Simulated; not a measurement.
# Cu5Gd, PBE +U: a self-consistent calculation at fixed positions

Program: an electronic-structure code (development build), plane waves with its own PAW datasets. The cell matches entry 1524183 of the Crystallography Open Database, at 1.030 times its volume per atom.

## Input

Lengths are in Å, energies in eV and positions fractional. Keys for the starting density, mixing and convergence are left out.

```yaml
crystal:
  lattice:
    - [5.08654203, 0.0, 0.0]
    - [-2.54327102, 4.40507064, 0.0]
    - [0.0, 0.0, 4.14316827]
  atoms:
    - { symbol: Cu, position: [0.3333, 0.6667, 0.0] }
    - { symbol: Cu, position: [0.6666, 0.3333, 0.0] }
    - { symbol: Cu, position: [0.5, 0.0, 0.5] }
    - { symbol: Cu, position: [0.5, 0.5, 0.5] }
    - { symbol: Cu, position: [0.0, 0.5, 0.5] }
    - { symbol: Gd, position: [0.0, 0.0, 0.0] }
kpoints:
  mp_grid: { grid: [4, 4, 4], shift: [0.0, 0.0, 0.0] }
magnetization:
  spin_polarized: true
scf:
  occupations: { method: fermi_dirac, width: 0.1342 }
hamiltonian:
  pseudopotentials: { kind: paw }
  xc: pbe
  hubbard:
    projectors: atomic
    sites:
      - { species: Cu, l: d, u_eff: 3.83 }
      - { species: Gd, l: f, u_eff: 2.3 }
basis:
  ecutwfc: 420
```

## Result

- Free energy: -42457.8287 eV per cell, -7076.3048 eV per atom (its zero depends on the PAW datasets)
- Energy extrapolated to zero smearing: -42457.7266 eV per cell
- Valence electrons: 113
- k-points at the start of the run: 21
- Spin: collinear
- Total spin moment of the cell: about 7.6 μB

Electrons near each atom are the smooth valence density's integral over a sphere (radii in Å: Cu 1.40, Gd 1.40). The spheres may overlap, only waves up to 11 Å⁻¹ are summed, and the values aren't ionic charges. The spin moments are the program's own, from other spheres that don't overlap.

| Atom | Electrons | Spin moment, μB |
|---|---|---|
| Cu 1 | 18.73 | 0.01 |
| Cu 2 | 18.73 | 0.01 |
| Cu 3 | 18.76 | 0.03 |
| Cu 4 | 18.76 | 0.03 |
| Cu 5 | 18.76 | 0.03 |
| Gd 6 | 15.68 | 7.10 |

Long-wave Fourier components of the smooth valence density, as its integral over the cell times exp(-iG·r), in electrons:

| h k l | d, Å | Re | Im |
|---|---|---|---|
| 1 0 0 | 4.405 | -19.9 | -0.01 |
| 1 -1 0 | 4.405 | -19.9 | -0.01 |
| 0 1 0 | 4.405 | -19.9 | 0.00 |
| 0 0 1 | 4.143 | -3.36 | 0.00 |
| 1 0 1 | 3.018 | 10.4 | 0.00 |
| 1 0 -1 | 3.018 | 10.4 | 0.00 |
| 1 -1 1 | 3.018 | 10.4 | 0.00 |
| 1 -1 -1 | 3.018 | 10.4 | 0.00 |
| 0 1 1 | 3.018 | 10.4 | 0.00 |
| 0 1 -1 | 3.018 | 10.4 | 0.00 |
| 2 -1 0 | 2.543 | 22.2 | 0.02 |
| 1 1 0 | 2.543 | 22.2 | 0.01 |
| 1 -2 0 | 2.543 | 22.2 | 0.01 |
| 2 0 0 | 2.203 | 31.9 | -0.01 |

This state isn't known to be the ground state.
